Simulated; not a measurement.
# Sn2V2Fe4, HSE06: a self-consistent calculation at fixed positions

Program: an electronic-structure code (development build), plane waves with its own PAW datasets. The cell is strained, with displaced atoms. It was generated, and needn't be a real material.

## Input

Lengths are in Å, energies in eV and positions fractional. Keys for the starting density, mixing and convergence are left out.

```yaml
crystal:
  lattice:
    - [-5.923192, 3.341205, 3.031273]
    - [2.908912, -0.099805, 3.025709]
    - [2.812881, 3.047548, -0.003774]
  atoms:
    - { symbol: Sn, position: [0.006421, 0.990137, 0.010914] }
    - { symbol: Sn, position: [0.507755, 0.493715, 0.497943] }
    - { symbol: V, position: [0.219241, 0.690708, 0.739683] }
    - { symbol: V, position: [0.759003, 0.292596, 0.216906] }
    - { symbol: Fe, position: [0.120977, 0.375827, 0.37153] }
    - { symbol: Fe, position: [0.636111, 0.885611, 0.900694] }
    - { symbol: Fe, position: [0.390997, 0.170192, 0.130401] }
    - { symbol: Fe, position: [0.860641, 0.591891, 0.586288] }
kpoints:
  mp_grid: { grid: [2, 3, 3], shift: [0, 0, 0] }
magnetization:
  spin_polarized: false
scf:
  occupations: { method: fermi_dirac }
hamiltonian:
  pseudopotentials: { kind: paw }
  xc: hse06
basis:
  ecutwfc: 420
```

## Result

The hybrid ran on the mesh above. Its free energy and density were then corrected to a 3×5×5 mesh, by adding the change that a PBE run showed between the two meshes.

- Free energy: -35788.4766 eV per cell, -4473.5596 eV per atom (its zero depends on the PAW datasets)
- Valence electrons: 118
- k-points at the start of the run: 10
- Spin: not polarised

Electrons near each atom are the smooth valence density's integral over a sphere (radii in Å: Sn 1.40, V 1.40, Fe 1.40). The spheres may overlap, only waves up to 11 Å⁻¹ are summed, and the values aren't ionic charges.

| Atom | Electrons |
|---|---|
| Sn 1 | 12.67 |
| Sn 2 | 12.68 |
| V 3 | 12.23 |
| V 4 | 12.37 |
| Fe 5 | 16.12 |
| Fe 6 | 15.95 |
| Fe 7 | 15.96 |
| Fe 8 | 16.19 |

Long-wave Fourier components of the smooth valence density, as the integral over the cell of the density times exp(-iG·r), in electrons:

| h k l | d, Å | Re | Im |
|---|---|---|---|
| 1 0 0 | 7.134 | 1.96 | 3.32 |
| 0 0 1 | 3.680 | 0.65 | -5.11 |
| 0 1 0 | 3.671 | -10.1 | -4.96 |
| 2 0 0 | 3.567 | -0.05 | -4.45 |
| 1 -1 0 | 3.565 | 0.85 | -1.77 |
| 1 -1 -1 | 3.482 | 6.25 | 6.20 |
| 1 0 -1 | 3.418 | -3.50 | 1.02 |
| 0 1 1 | 3.412 | 5.03 | -1.36 |
| 1 0 1 | 3.141 | -12.5 | 2.17 |
| 1 1 0 | 3.028 | -13.5 | 4.27 |
| 2 -1 -1 | 2.907 | -12.8 | -2.32 |
| 2 -1 0 | 2.858 | -0.73 | 0.15 |
| 1 1 1 | 2.788 | -1.07 | 8.81 |
| 2 0 -1 | 2.705 | -3.91 | 1.50 |

This state isn't known to be the ground state. Spin polarisation was switched off, and a magnetic state may lie much lower.
